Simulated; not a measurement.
# Sn4YCa, r2SCANh: a self-consistent calculation at fixed positions

Program: an electronic-structure code (development build), plane waves with its own PAW datasets. The cell is a known structure type with other elements put in, at an estimated volume. It was generated, and needn't be a real material.

## Input

Lengths are in Å, energies in eV and positions fractional. Keys for the starting density, mixing and convergence are left out.

```yaml
crystal:
  lattice:
    - [4.835152, 0.0, 0.0]
    - [-2.417576, 4.187366, 0.0]
    - [0.0, 0.0, 7.696726]
  atoms:
    - { symbol: Sn, position: [0.6667, 0.3333, 0.22249] }
    - { symbol: Sn, position: [0.6666, 0.3333, 0.77751] }
    - { symbol: Sn, position: [0.3333, 0.6667, 0.30839] }
    - { symbol: Sn, position: [0.3334, 0.6667, 0.69161] }
    - { symbol: "Y", position: [0.0, 0.0, 0.0] }
    - { symbol: Ca, position: [0.0, 0.0, 0.5] }
kpoints:
  mp_grid: { grid: [3, 3, 1], shift: [0, 0, 0] }
magnetization:
  spin_polarized: false
scf:
  occupations: { method: fermi_dirac }
hamiltonian:
  pseudopotentials: { kind: paw }
  xc: r2scanh
basis:
  ecutwfc: 500
```

## Result

The hybrid ran on the mesh above. Its free energy and density were then corrected to a 4×4×3 mesh, by adding the change that an r2SCAN run showed between the two meshes.

- Free energy: -29836.6744 eV per cell, -4972.7791 eV per atom (its zero depends on the PAW datasets)
- Valence electrons: 77
- k-points at the start of the run: 4
- Spin: not polarised

Electrons near each atom are the smooth valence density's integral over a sphere (radii in Å: Sn 1.40, Y 1.40, Ca 1.40). The spheres may overlap, only waves up to 11 Å⁻¹ are summed, and the values aren't ionic charges.

| Atom | Electrons |
|---|---|
| Sn 1 | 12.35 |
| Sn 2 | 12.35 |
| Sn 3 | 12.38 |
| Sn 4 | 12.38 |
| Y 5 | 8.75 |
| Ca 6 | 8.50 |

Long-wave Fourier components of the smooth valence density, as its integral over the cell times exp(-iG·r), in electrons:

| h k l | d, Å | Re | Im |
|---|---|---|---|
| 0 0 1 | 7.697 | -4.09 | 0.00 |
| 0 1 0 | 4.187 | -6.53 | -0.02 |
| 1 0 0 | 4.187 | -6.54 | 0.02 |
| 1 -1 0 | 4.187 | -6.54 | -0.02 |
| 0 0 2 | 3.848 | -19.7 | 0.00 |
| 0 1 1 | 3.678 | 1.61 | -8.74 |
| 0 1 -1 | 3.678 | 1.61 | -8.74 |
| 1 0 1 | 3.678 | 1.62 | 8.73 |
| 1 0 -1 | 3.678 | 1.62 | 8.75 |
| 1 -1 1 | 3.678 | 1.62 | -8.73 |
| 1 -1 -1 | 3.678 | 1.62 | -8.75 |
| 0 1 2 | 2.833 | 23.0 | 2.65 |
| 0 1 -2 | 2.833 | 23.0 | 2.65 |
| 1 0 2 | 2.833 | 23.1 | -2.65 |

This state isn't known to be the ground state.
